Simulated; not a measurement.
# As2Mn2Eu, r2SCAN: a self-consistent calculation at fixed positions

Program: an electronic-structure code (development build), plane waves with its own PAW datasets. The cell is a known structure type with other elements put in, then strained and with its atoms displaced. It was generated, and needn't be a real material.

## Input

Lengths are in Å, energies in eV and positions fractional. Keys for the starting density, mixing and convergence are left out.

```yaml
crystal:
  lattice:
    - [4.358301, -0.024535, 0.02058]
    - [-2.200398, 3.860515, -0.067857]
    - [0.034494, -0.111417, 7.265033]
  atoms:
    - { symbol: As, position: [0.320166, 0.652089, 0.275022] }
    - { symbol: As, position: [0.647473, 0.313519, 0.742119] }
    - { symbol: Mn, position: [0.294902, 0.636326, 0.612216] }
    - { symbol: Mn, position: [0.6471, 0.339561, 0.38895] }
    - { symbol: Eu, position: [0.034559, 0.99744, 2.0e-05] }
kpoints:
  mp_grid: { grid: [5, 5, 3], shift: [0.0, 0.0, 0.0] }
magnetization:
  spin_polarized: false
scf:
  occupations: { method: fermi_dirac }
  lower_state_search: standard
hamiltonian:
  pseudopotentials: { kind: paw }
  xc: r2scan
basis:
  ecutwfc: 500
```

## Result

- Free energy: -26308.7557 eV per cell, -5261.7511 eV per atom (its zero depends on the PAW datasets)
- Energy extrapolated to zero smearing: -26308.5587 eV per cell
- Valence electrons: 77
- k-points at the start of the run: 38
- Spin: not polarised

Electrons near each atom are the smooth valence density's integral over a sphere (radii in Å: As 1.40, Mn 1.40, Eu 1.40). The spheres may overlap, only waves up to 11 Å⁻¹ are summed, and the values aren't ionic charges.

| Atom | Electrons |
|---|---|
| As 1 | 14.13 |
| As 2 | 14.10 |
| Mn 3 | 14.14 |
| Mn 4 | 14.12 |
| Eu 5 | 14.61 |

Long-wave Fourier components of the smooth valence density, as its integral over the cell times exp(-iG·r), in electrons:

| h k l | d, Å | Re | Im |
|---|---|---|---|
| 0 0 1 | 7.262 | -9.22 | 0.23 |
| 0 1 0 | 3.847 | -13.7 | -2.12 |
| 1 -1 0 | 3.810 | -10.9 | -3.74 |
| 1 0 0 | 3.774 | -11.0 | -5.59 |
| 0 0 2 | 3.631 | -6.99 | 2.35 |
| 0 1 -1 | 3.443 | 14.7 | -1.01 |
| 1 -1 1 | 3.406 | 25.0 | -4.22 |
| 1 0 -1 | 3.358 | 24.4 | -0.23 |
| 0 1 1 | 3.358 | 28.9 | 1.13 |
| 1 -1 -1 | 3.342 | 12.9 | -1.05 |
| 1 0 1 | 3.340 | 13.0 | 0.51 |
| 0 1 -2 | 2.681 | 3.47 | 1.33 |
| 1 -1 2 | 2.659 | 29.3 | -1.07 |
| 1 0 -2 | 2.626 | 29.1 | 2.36 |

This state isn't known to be the ground state.
